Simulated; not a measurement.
# O4Rb2Sm2, r2SCAN: a self-consistent calculation at fixed positions

Program: an electronic-structure code (development build), plane waves with its own PAW datasets. The cell is a known structure type with other elements put in, at an estimated volume. It was generated, and needn't be a real material.

## Input

Lengths are in Å, energies in eV and positions fractional. Keys for the starting density, mixing and convergence are left out.

```yaml
crystal:
  lattice:
    - [1.791514, 3.102991, 0.0]
    - [-1.791514, 3.102991, 0.0]
    - [0.0, 0.0, 13.48324]
  atoms:
    - { symbol: O, position: [0.3333, 0.3334, 0.43] }
    - { symbol: O, position: [0.6666, 0.6667, 0.93] }
    - { symbol: O, position: [0.3333, 0.3334, 0.07] }
    - { symbol: O, position: [0.6667, 0.6667, 0.57] }
    - { symbol: Rb, position: [0.6667, 0.6666, 0.25] }
    - { symbol: Rb, position: [0.3334, 0.3333, 0.75] }
    - { symbol: Sm, position: [0.0, 0.0, 0.5] }
    - { symbol: Sm, position: [0.0, 0.0, 0.0] }
kpoints:
  mp_grid: { grid: [6, 6, 2], shift: [0.0, 0.0, 0.0] }
magnetization:
  spin_polarized: false
scf:
  occupations: { method: fermi_dirac, width: 0.1332 }
  lower_state_search: standard
hamiltonian:
  pseudopotentials: { kind: paw }
  xc: r2scan
basis:
  ecutwfc: 500
```

## Result

- Free energy: -25347.0648 eV per cell, -3168.3831 eV per atom (its zero depends on the PAW datasets)
- Energy extrapolated to zero smearing: -25346.7053 eV per cell
- Valence electrons: 74
- k-points at the start of the run: 40
- Spin: not polarised

Electrons near each atom are the smooth valence density's integral over a sphere (radii in Å: O 0.95, Rb 1.40, Sm 1.40). The spheres may overlap, only waves up to 11 Å⁻¹ are summed, and the values aren't ionic charges.

| Atom | Electrons |
|---|---|
| O 1 | 5.70 |
| O 2 | 5.70 |
| O 3 | 5.70 |
| O 4 | 5.70 |
| Rb 5 | 7.48 |
| Rb 6 | 7.48 |
| Sm 7 | 13.93 |
| Sm 8 | 13.93 |

Long-wave Fourier components of the smooth valence density, as the integral over the cell of the density times exp(-iG·r), in electrons:

| h k l | d, Å | Re | Im |
|---|---|---|---|
| 0 0 2 | 6.742 | 27.8 | 0.00 |
| 0 0 4 | 3.371 | 24.8 | 0.00 |
| 0 1 0 | 3.103 | 4.01 | 0.00 |
| 1 0 0 | 3.103 | 4.01 | 0.00 |
| 1 1 0 | 3.103 | 4.01 | 0.00 |
| 0 1 1 | 3.024 | 0.40 | 0.00 |
| 0 1 -1 | 3.024 | -0.40 | 0.00 |
| 1 0 1 | 3.024 | 0.40 | 0.00 |
| 1 0 -1 | 3.024 | -0.41 | 0.00 |
| 1 1 1 | 3.024 | -0.40 | 0.00 |
| 1 1 -1 | 3.024 | 0.41 | 0.00 |
| 0 1 2 | 2.819 | 14.6 | 0.00 |
| 0 1 -2 | 2.819 | 14.6 | 0.00 |
| 1 0 2 | 2.819 | 14.6 | 0.00 |

This state isn't known to be the ground state. Spin polarisation was switched off, and a magnetic state may lie much lower.
